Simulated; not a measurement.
# Cl6LuTe4, a composed functional: a self-consistent calculation at fixed positions

Program: an electronic-structure code (development build), plane waves with its own PAW datasets. The cell is a known structure type with other elements put in, then strained and with its atoms displaced. It was generated, and needn't be a real material.

## Input

Lengths are in Å, energies in eV and positions fractional. Keys for the starting density, mixing and convergence are left out.

```yaml
crystal:
  lattice:
    - [6.665551, -0.125458, 0.144487]
    - [0.490228, 6.888626, -0.040848]
    - [2.033152, 1.94511, 7.739195]
  atoms:
    - { symbol: Cl, position: [0.122032, 0.655253, 0.10196] }
    - { symbol: Cl, position: [0.880422, 0.371843, 0.900193] }
    - { symbol: Lu, position: [0.014515, 0.999272, 0.017054] }
    - { symbol: Cl, position: [0.21403, 0.023369, 0.710386] }
    - { symbol: Cl, position: [0.824637, 0.967958, 0.29467] }
    - { symbol: Cl, position: [0.287483, 0.131831, 0.093038] }
    - { symbol: Cl, position: [0.740591, 0.863921, 0.899673] }
    - { symbol: Te, position: [0.503968, 0.404491, 0.276145] }
    - { symbol: Te, position: [0.488783, 0.567429, 0.708716] }
    - { symbol: Te, position: [0.256029, 0.670842, 0.465024] }
    - { symbol: Te, position: [0.72647, 0.339936, 0.53249] }
kpoints:
  mp_grid: { grid: [3, 3, 3], shift: [0.0, 0.0, 0.0] }
magnetization:
  spin_polarized: false
scf:
  occupations: { method: fermi_dirac }
  lower_state_search: "off"
hamiltonian:
  pseudopotentials: { kind: paw }
  xc: { exchange: { slater: 0.82, pbe: 0.18 }, correlation: pbe }
basis:
  ecutwfc: 420
```

## Result

- Free energy: -47912.6777 eV per cell, -4355.6980 eV per atom (its zero depends on the PAW datasets)
- Energy extrapolated to zero smearing: -47912.5669 eV per cell
- Valence electrons: 131
- k-points at the start of the run: 14
- Spin: not polarised

Electrons near each atom are the smooth valence density's integral over a sphere (radii in Å: Cl 1.28, Lu 1.40, Te 1.40). The spheres may overlap, only waves up to 11 Å⁻¹ are summed, and the values aren't ionic charges.

| Atom | Electrons |
|---|---|
| Cl 1 | 6.16 |
| Cl 2 | 6.07 |
| Lu 3 | 23.29 |
| Cl 4 | 6.13 |
| Cl 5 | 6.26 |
| Cl 6 | 6.19 |
| Cl 7 | 6.08 |
| Te 8 | 13.80 |
| Te 9 | 13.93 |
| Te 10 | 13.85 |
| Te 11 | 13.94 |

Long-wave Fourier components of the smooth valence density, as its integral over the cell times exp(-iG·r), in electrons:

| h k l | d, Å | Re | Im |
|---|---|---|---|
| 0 0 1 | 7.708 | 6.25 | -2.73 |
| 0 1 0 | 6.691 | -3.03 | -0.43 |
| 1 0 0 | 6.433 | 3.42 | -3.22 |
| 0 1 1 | 5.797 | 32.2 | -3.67 |
| 1 0 1 | 5.719 | 28.8 | -4.83 |
| 1 1 1 | 4.759 | 12.6 | -4.85 |
| 1 -1 0 | 4.670 | 23.2 | -7.39 |
| 1 1 0 | 4.606 | 58.2 | 1.47 |
| 0 1 -1 | 4.537 | 39.8 | 3.17 |
| 1 0 -1 | 4.410 | 36.1 | 1.17 |
| 1 -1 1 | 4.026 | 23.3 | -3.51 |
| 1 -1 -1 | 3.962 | 35.3 | 0.09 |
| 0 0 2 | 3.854 | 17.1 | -5.41 |
| 1 0 2 | 3.762 | 25.0 | -1.56 |

This state isn't known to be the ground state.
